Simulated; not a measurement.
# Ti2Si2Sb2, PBE: a self-consistent calculation at fixed positions

Program: an electronic-structure code (development build), plane waves with its own PAW datasets. The cell is a known structure type with other elements put in, then strained and with its atoms displaced. It was generated, and needn't be a real material.

## Input

Lengths are in Å, energies in eV and positions fractional. Keys for the starting density, mixing and convergence are left out.

```yaml
crystal:
  lattice:
    - [3.549511, 0.01626, -0.035294]
    - [0.01626, 3.603029, 0.091634]
    - [-0.078302, 0.2033, 8.065139]
  atoms:
    - { symbol: Ti, position: [0.253985, 0.249136, 0.251281] }
    - { symbol: Ti, position: [0.74678, 0.757875, 0.757668] }
    - { symbol: Si, position: [0.741754, 0.243534, 0.004984] }
    - { symbol: Si, position: [0.242649, 0.743888, 0.998031] }
    - { symbol: Sb, position: [0.256176, 0.252401, 0.611582] }
    - { symbol: Sb, position: [0.744695, 0.749209, 0.384456] }
kpoints:
  mp_grid: { grid: [5, 5, 3], shift: [0.0, 0.0, 0.0] }
magnetization:
  spin_polarized: false
scf:
  occupations: { method: fermi_dirac }
  lower_state_search: "off"
hamiltonian:
  pseudopotentials: { kind: paw }
  xc: pbe
basis:
  ecutwfc: 420
```

## Result

- Free energy: -19242.4953 eV per cell, -3207.0825 eV per atom (its zero depends on the PAW datasets)
- Energy extrapolated to zero smearing: -19242.4505 eV per cell
- Valence electrons: 62
- k-points at the start of the run: 38
- Spin: not polarised

Electrons near each atom are the smooth valence density's integral over a sphere (radii in Å: Ti 1.40, Si 1.40, Sb 1.40). The spheres may overlap, only waves up to 11 Å⁻¹ are summed, and the values aren't ionic charges.

| Atom | Electrons |
|---|---|
| Ti 1 | 11.14 |
| Ti 2 | 11.11 |
| Si 3 | 3.57 |
| Si 4 | 3.58 |
| Sb 5 | 13.32 |
| Sb 6 | 13.34 |

Long-wave Fourier components of the smooth valence density, as its integral over the cell times exp(-iG·r), in electrons:

| h k l | d, Å | Re | Im |
|---|---|---|---|
| 0 0 1 | 8.056 | -13.6 | -0.34 |
| 0 0 2 | 4.028 | -10.7 | 1.02 |
| 0 1 0 | 3.599 | 0.26 | -0.02 |
| 1 0 0 | 3.549 | -1.12 | -0.01 |
| 0 1 1 | 3.350 | -3.16 | 0.90 |
| 1 0 -1 | 3.272 | 3.65 | 0.58 |
| 0 1 -1 | 3.226 | 3.36 | 0.31 |
| 1 0 1 | 3.224 | -2.59 | 0.61 |
| 0 1 2 | 2.754 | -17.4 | -0.24 |
| 1 0 -2 | 2.690 | 16.7 | -0.40 |
| 0 0 3 | 2.685 | 9.28 | 0.36 |
| 1 0 2 | 2.637 | -15.9 | -0.32 |
| 0 1 -2 | 2.619 | 15.8 | -0.46 |
| 1 1 0 | 2.540 | -26.6 | 0.54 |

This state isn't known to be the ground state.
